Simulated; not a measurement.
# Rh2Si2Dy, PBE: a self-consistent calculation at fixed positions

Program: an electronic-structure code (development build), plane waves with its own PAW datasets. The cell matches entry 1541023 of the Crystallography Open Database, at 0.991 times its volume per atom.

## Input

Lengths are in Å, energies in eV and positions fractional. Keys for the starting density, mixing and convergence are left out.

```yaml
crystal:
  lattice:
    - [-2.00479213, 2.00479213, 4.95067016]
    - [2.00479213, -2.00479213, 4.95067016]
    - [2.00479213, 2.00479213, -4.95067016]
  atoms:
    - { symbol: Rh, position: [0.75, 0.25, 0.5] }
    - { symbol: Rh, position: [0.25, 0.75, 0.5] }
    - { symbol: Si, position: [0.375, 0.375, 0.0] }
    - { symbol: Si, position: [0.625, 0.625, 0.0] }
    - { symbol: Dy, position: [0.0, 0.0, 0.0] }
kpoints:
  mp_grid: { grid: [5, 5, 6], shift: [0.5, 0.5, 0.5] }
magnetization:
  spin_polarized: true
scf:
  occupations: { method: fermi_dirac, width: 0.0396 }
hamiltonian:
  pseudopotentials: { kind: paw }
  xc: pbe
basis:
  ecutwfc: 420
```

## Result

- Free energy: -24688.1047 eV per cell, -4937.6209 eV per atom (its zero depends on the PAW datasets)
- Energy extrapolated to zero smearing: -24688.0859 eV per cell
- Valence electrons: 62
- k-points at the start of the run: 75 (the crystal's symmetry wasn't imposed)
- Spin: collinear
- Total spin moment of the cell: about 4.7 μB

Electrons near each atom are the smooth valence density's integral over a sphere (radii in Å: Rh 1.40, Si 1.40, Dy 1.40). The spheres may overlap, only waves up to 11 Å⁻¹ are summed, and the values aren't ionic charges. The spin moments are the program's own, from other spheres that don't overlap.

| Atom | Electrons | Spin moment, μB |
|---|---|---|
| Rh 1 | 16.68 | 0.00 |
| Rh 2 | 16.68 | 0.00 |
| Si 3 | 4.01 | -0.01 |
| Si 4 | 4.01 | -0.01 |
| Dy 5 | 17.84 | 4.67 |

Long-wave Fourier components of the smooth valence density, as its integral over the cell times exp(-iG·r), in electrons:

| h k l | d, Å | Re | Im |
|---|---|---|---|
| 1 1 -1 | 4.951 | -12.0 | 0.00 |
| 0 1 0 | 3.716 | 11.9 | 0.00 |
| 0 1 -1 | 3.716 | 11.9 | 0.00 |
| 1 0 0 | 3.716 | 11.9 | 0.00 |
| 1 0 -1 | 3.716 | 11.9 | 0.00 |
| 0 0 1 | 2.835 | -6.55 | 0.00 |
| 1 -1 0 | 2.835 | -6.56 | 0.00 |
| 1 2 -2 | 2.548 | 11.9 | 0.00 |
| 1 2 -1 | 2.548 | 11.9 | 0.00 |
| 2 1 -2 | 2.548 | 11.9 | 0.00 |
| 2 1 -1 | 2.548 | 11.9 | 0.00 |
| 2 2 -2 | 2.475 | 27.3 | 0.00 |
| 0 2 -1 | 2.460 | 28.2 | 0.00 |
| 1 1 0 | 2.460 | 28.2 | 0.00 |

This state isn't known to be the ground state. An open f shell has many self-consistent states, and a run often ends in a higher one.
